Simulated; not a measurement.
# S4Gd2K2, PBE +U: a self-consistent calculation at fixed positions

Program: an electronic-structure code (development build), plane waves with its own PAW datasets. The cell matches entry 2105801 of the Crystallography Open Database, at 0.962 times its volume per atom.

## Input

Lengths are in Å, energies in eV and positions fractional. Keys for the starting density, mixing and convergence are left out.

```yaml
crystal:
  lattice:
    - [0.0, 2.32074111, 14.41470206]
    - [-2.00982214, -1.16037055, 14.41470206]
    - [2.00982214, -1.16037055, 14.41470206]
  atoms:
    - { symbol: S, position: [0.117505, 0.117505, 0.117505] }
    - { symbol: S, position: [0.617505, 0.617505, 0.617505] }
    - { symbol: S, position: [0.382495, 0.382495, 0.382495] }
    - { symbol: S, position: [0.882495, 0.882495, 0.882495] }
    - { symbol: Gd, position: [0.25, 0.25, 0.25], spin: 7.0 }
    - { symbol: Gd, position: [0.75, 0.75, 0.75], spin: -7.0 }
    - { symbol: K, position: [0.0, 0.0, 0.0] }
    - { symbol: K, position: [0.5, 0.5, 0.5] }
kpoints:
  mp_grid: { grid: [5, 5, 5], shift: [0.5, 0.5, 0.5] }
magnetization:
  spin_polarized: true
scf:
  occupations: { method: gaussian, width: 0.0365 }
hamiltonian:
  pseudopotentials: { kind: paw }
  xc: pbe
  hubbard:
    projectors: all-electron-ortho-atomic
    sites: [{ species: Gd, l: f, u: 4.64, j: 0.61 }]
basis:
  ecutwfc: 420
```

## Result

- Free energy: -25362.9348 eV per cell, -3170.3669 eV per atom (its zero depends on the PAW datasets)
- Energy extrapolated to zero smearing: -25362.9348 eV per cell
- Valence electrons: 78
- k-points at the start of the run: 19
- Spin: collinear
- Total spin moment of the cell: about 0.0 μB

Electrons near each atom are the smooth valence density's integral over a sphere (radii in Å: S 1.32, Gd 1.40, K 1.40). The spheres may overlap, only waves up to 11 Å⁻¹ are summed, and the values aren't ionic charges. The spin moments are the program's own, from other spheres that don't overlap.

| Atom | Electrons | Spin moment, μB |
|---|---|---|
| S 1 | 5.42 | 0.03 |
| S 2 | 5.42 | -0.03 |
| S 3 | 5.42 | 0.03 |
| S 4 | 5.42 | -0.03 |
| Gd 5 | 15.68 | 6.96 |
| Gd 6 | 15.68 | -6.96 |
| K 7 | 7.87 | 0.00 |
| K 8 | 7.87 | 0.00 |

Long-wave Fourier components of the smooth valence density, as its integral over the cell times exp(-iG·r), in electrons:

| h k l | d, Å | Re | Im |
|---|---|---|---|
| 2 2 2 | 7.207 | -22.0 | 0.00 |
| 4 4 4 | 3.604 | 23.6 | 0.00 |
| 1 0 1 | 3.437 | -10.4 | 0.00 |
| 1 1 0 | 3.437 | -10.4 | 0.00 |
| 0 1 1 | 3.437 | -10.4 | 0.00 |
| 1 1 2 | 3.314 | 21.0 | 0.00 |
| 1 2 1 | 3.314 | 21.0 | 0.00 |
| 2 1 1 | 3.314 | 21.0 | 0.00 |
| 3 2 3 | 2.927 | 39.9 | 0.00 |
| 2 3 3 | 2.927 | 39.9 | 0.00 |
| 3 3 2 | 2.927 | 39.9 | 0.00 |
| 3 3 4 | 2.712 | -5.76 | 0.00 |
| 4 3 3 | 2.712 | -5.76 | 0.00 |
| 3 4 3 | 2.712 | -5.76 | 0.00 |

This state isn't known to be the ground state.
